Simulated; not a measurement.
# ISr2NRb2B2H8, r2SCAN: a self-consistent calculation at fixed positions

Program: an electronic-structure code (development build), plane waves with its own PAW datasets. The cell is a stack of two films. It was generated, and needn't be a real material.

## Input

Lengths are in Å, energies in eV and positions fractional. Keys for the starting density, mixing and convergence are left out.

```yaml
crystal:
  lattice:
    - [3.957038, 0.000777, -0.017416]
    - [0.001536, 7.82923, -0.025842]
    - [-0.035068, -0.026369, 7.751996]
  atoms:
    - { symbol: I, position: [0.60202, 0.353078, 0.310002] }
    - { symbol: Sr, position: [0.634969, 0.1104, 0.111464] }
    - { symbol: Sr, position: [0.152094, 0.476515, 0.125654] }
    - { symbol: "N", position: [0.130006, 0.857698, 0.306975] }
    - { symbol: Rb, position: [0.045751, 0.797661, 0.775413] }
    - { symbol: Rb, position: [0.315565, 0.313494, 0.77611] }
    - { symbol: B, position: [0.66966, 0.548816, 0.507935] }
    - { symbol: B, position: [0.722733, 0.048794, 0.511971] }
    - { symbol: H, position: [0.874926, 0.135316, 0.924464] }
    - { symbol: H, position: [0.865334, 0.123877, 0.589559] }
    - { symbol: H, position: [0.858926, 0.48951, 0.595993] }
    - { symbol: H, position: [0.872078, 0.446876, 0.927571] }
    - { symbol: H, position: [0.456519, 0.633596, 0.93176] }
    - { symbol: H, position: [0.491931, 0.962828, 0.904136] }
    - { symbol: H, position: [0.479696, 0.963449, 0.596437] }
    - { symbol: H, position: [0.513532, 0.632637, 0.614187] }
kpoints:
  mp_grid: { grid: [5, 3, 3], shift: [0.5, 0.0, 0.5] }
magnetization:
  spin_polarized: false
scf:
  occupations: { method: fermi_dirac }
  lower_state_search: "off"
hamiltonian:
  pseudopotentials: { kind: paw }
  xc: r2scan
basis:
  ecutwfc: 500
```

## Result

- Free energy: -22004.2836 eV per cell, -1375.2677 eV per atom (its zero depends on the PAW datasets)
- Energy extrapolated to zero smearing: -22004.2020 eV per cell
- Valence electrons: 74
- k-points at the start of the run: 23
- Spin: not polarised

Electrons near each atom are the smooth valence density's integral over a sphere (radii in Å: I 1.40, Sr 1.40, N 1.02, Rb 1.40, B 1.15, H 0.66). The spheres may overlap, only waves up to 11 Å⁻¹ are summed, and the values aren't ionic charges.

| Atom | Electrons |
|---|---|
| I 1 | 15.61 |
| Sr 2 | 8.52 |
| Sr 3 | 8.50 |
| N 4 | 4.21 |
| Rb 5 | 7.53 |
| Rb 6 | 7.55 |
| B 7 | 3.10 |
| B 8 | 2.83 |
| H 9 | 0.73 |
| H 10 | 0.98 |
| H 11 | 0.88 |
| H 12 | 0.70 |
| H 13 | 0.64 |
| H 14 | 0.67 |
| H 15 | 0.69 |
| H 16 | 0.76 |

Long-wave Fourier components of the smooth valence density, as its integral over the cell times exp(-iG·r), in electrons:

| h k l | d, Å | Re | Im |
|---|---|---|---|
| 0 1 0 | 7.829 | -8.77 | -14.8 |
| 0 0 1 | 7.752 | 3.04 | -10.7 |
| 0 1 -1 | 5.527 | 12.5 | -8.12 |
| 0 1 1 | 5.490 | -10.3 | 4.51 |
| 1 0 0 | 3.957 | -6.79 | 3.14 |
| 0 2 0 | 3.914 | 0.20 | 14.4 |
| 0 0 2 | 3.876 | -14.5 | 2.32 |
| 1 0 -1 | 3.537 | -4.56 | -13.9 |
| 1 1 0 | 3.532 | 11.2 | 17.7 |
| 1 -1 0 | 3.531 | -5.17 | -11.8 |
| 1 0 1 | 3.512 | 11.1 | 2.61 |
| 0 2 -1 | 3.504 | -4.21 | 1.23 |
| 0 2 1 | 3.485 | 8.20 | -11.6 |
| 0 1 -2 | 3.483 | 4.00 | 5.41 |

This state isn't known to be the ground state.
